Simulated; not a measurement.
# GaPbF6, r2SCAN: a self-consistent calculation at fixed positions

Program: an electronic-structure code (development build), plane waves with its own PAW datasets. The cell is a known structure type with other elements put in, at an estimated volume. It was generated, and needn't be a real material.

## Input

Lengths are in Å, energies in eV and positions fractional. Keys for the starting density, mixing and convergence are left out.

```yaml
crystal:
  lattice:
    - [2.647327, 4.585302, 0.0]
    - [-2.647327, 4.585302, 0.0]
    - [-2.647327, 1.52843, 4.692909]
  atoms:
    - { symbol: Ga, position: [0.0, 0.0, 0.0] }
    - { symbol: Pb, position: [0.5, 0.0, 0.5] }
    - { symbol: F, position: [0.239, 0.859, 0.76] }
    - { symbol: F, position: [0.902, 0.479, 0.76] }
    - { symbol: F, position: [0.619, 0.142, 0.76] }
    - { symbol: F, position: [0.761, 0.141, 0.24] }
    - { symbol: F, position: [0.098, 0.521, 0.24] }
    - { symbol: F, position: [0.381, 0.858, 0.24] }
kpoints:
  mp_grid: { grid: [4, 5, 4], shift: [0.0, 0.0, 0.0] }
magnetization:
  spin_polarized: false
scf:
  occupations: { method: gaussian, width: 0.0616 }
  lower_state_search: "off"
hamiltonian:
  pseudopotentials: { kind: paw }
  xc: r2scan
basis:
  ecutwfc: 500
```

## Result

- Free energy: -20571.5649 eV per cell, -2571.4456 eV per atom (its zero depends on the PAW datasets)
- Energy extrapolated to zero smearing: -20571.5625 eV per cell
- Valence electrons: 69
- k-points at the start of the run: 42
- Spin: not polarised

Electrons near each atom are the smooth valence density's integral over a sphere (radii in Å: Ga 1.40, Pb 1.40, F 0.96). The spheres may overlap, only waves up to 11 Å⁻¹ are summed, and the values aren't ionic charges.

| Atom | Electrons |
|---|---|
| Ga 1 | 12.36 |
| Pb 2 | 12.07 |
| F 3 | 6.73 |
| F 4 | 6.73 |
| F 5 | 6.73 |
| F 6 | 6.73 |
| F 7 | 6.73 |
| F 8 | 6.73 |

Long-wave Fourier components of the smooth valence density, as its integral over the cell times exp(-iG·r), in electrons:

| h k l | d, Å | Re | Im |
|---|---|---|---|
| 0 0 1 | 4.693 | 2.80 | 0.00 |
| 1 1 0 | 4.360 | 2.44 | 0.00 |
| 0 1 1 | 4.360 | 2.45 | 0.00 |
| 1 0 0 | 4.360 | 2.45 | 0.00 |
| 1 0 -1 | 3.842 | 22.1 | 0.00 |
| 1 1 1 | 3.842 | 22.1 | 0.00 |
| 0 1 0 | 3.842 | 22.1 | 0.00 |
| 0 1 2 | 2.792 | 12.8 | 0.00 |
| 1 1 -1 | 2.792 | 12.8 | 0.00 |
| 1 0 1 | 2.792 | 12.8 | 0.00 |
| 1 2 1 | 2.647 | 0.10 | 0.00 |
| 2 1 0 | 2.647 | 0.10 | 0.00 |
| 1 -1 -1 | 2.647 | 0.10 | 0.00 |
| 1 0 -2 | 2.399 | 0.95 | 0.00 |

This state isn't known to be the ground state.
